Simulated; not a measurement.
# PLiSeS3Zn, r2SCAN: a self-consistent calculation at fixed positions

Program: an electronic-structure code (development build), plane waves with its own PAW datasets. The cell is a crystal's, with a point defect. It was generated, and needn't be a real material.

## Input

Lengths are in Å, energies in eV and positions fractional. Keys for the starting density, mixing and convergence are left out.

```yaml
crystal:
  lattice:
    - [0.014074, 5.91883, 0.019268]
    - [5.861247, 0.014074, 0.106474]
    - [2.854957, 2.951486, -4.398415]
  atoms:
    - { symbol: P, position: [0.73519, 0.239104, 0.511784] }
    - { symbol: Li, position: [0.501945, 0.503527, 0.003482] }
    - { symbol: Se, position: [0.411326, 0.940533, 0.736596] }
    - { symbol: S, position: [0.086363, 0.135345, 0.270061] }
    - { symbol: S, position: [0.850533, 0.339527, 0.732213] }
    - { symbol: S, position: [0.649168, 0.590436, 0.269704] }
    - { symbol: Zn, position: [0.009626, 0.007073, 0.986439] }
kpoints:
  mp_grid: { grid: [4, 4, 4], shift: [0.0, 0.0, 0.0] }
magnetization:
  spin_polarized: false
scf:
  occupations: { method: gaussian, width: 0.0128 }
  lower_state_search: "off"
hamiltonian:
  pseudopotentials: { kind: paw }
  xc: r2scan
basis:
  ecutwfc: 500
```

## Result

- Free energy: -12489.8450 eV per cell, -1784.2636 eV per atom (its zero depends on the PAW datasets)
- Energy extrapolated to zero smearing: -12489.8450 eV per cell
- Valence electrons: 54
- k-points at the start of the run: 36
- Spin: not polarised

Electrons near each atom are the smooth valence density's integral over a sphere (radii in Å: P 1.39, Li 1.40, Se 1.40, S 1.32, Zn 1.40). The spheres may overlap, only waves up to 11 Å⁻¹ are summed, and the values aren't ionic charges.

| Atom | Electrons |
|---|---|
| P 1 | 5.59 |
| Li 2 | 2.81 |
| Se 3 | 15.53 |
| S 4 | 5.38 |
| S 5 | 5.50 |
| S 6 | 5.40 |
| Zn 7 | 11.41 |

Long-wave Fourier components of the smooth valence density, as its integral over the cell times exp(-iG·r), in electrons:

| h k l | d, Å | Re | Im |
|---|---|---|---|
| 0 1 0 | 4.981 | 17.6 | -3.36 |
| 1 0 0 | 4.946 | -0.22 | 0.27 |
| 1 0 1 | 4.917 | 13.3 | -12.9 |
| 0 1 1 | 4.816 | 4.96 | 14.8 |
| 0 0 1 | 4.459 | 6.46 | 10.1 |
| 1 1 1 | 4.173 | 15.7 | -5.51 |
| 1 -1 0 | 4.154 | -0.05 | -2.52 |
| 1 1 0 | 3.095 | 7.08 | -17.6 |
| 1 -1 1 | 3.072 | 14.3 | -18.1 |
| 1 -1 -1 | 3.007 | 10.8 | 17.8 |
| 1 1 2 | 3.001 | 15.9 | 17.5 |
| 2 0 1 | 2.959 | -5.43 | 2.80 |
| 0 2 1 | 2.929 | -3.20 | 5.72 |
| 0 1 -1 | 2.691 | 7.59 | -8.73 |

This state isn't known to be the ground state.
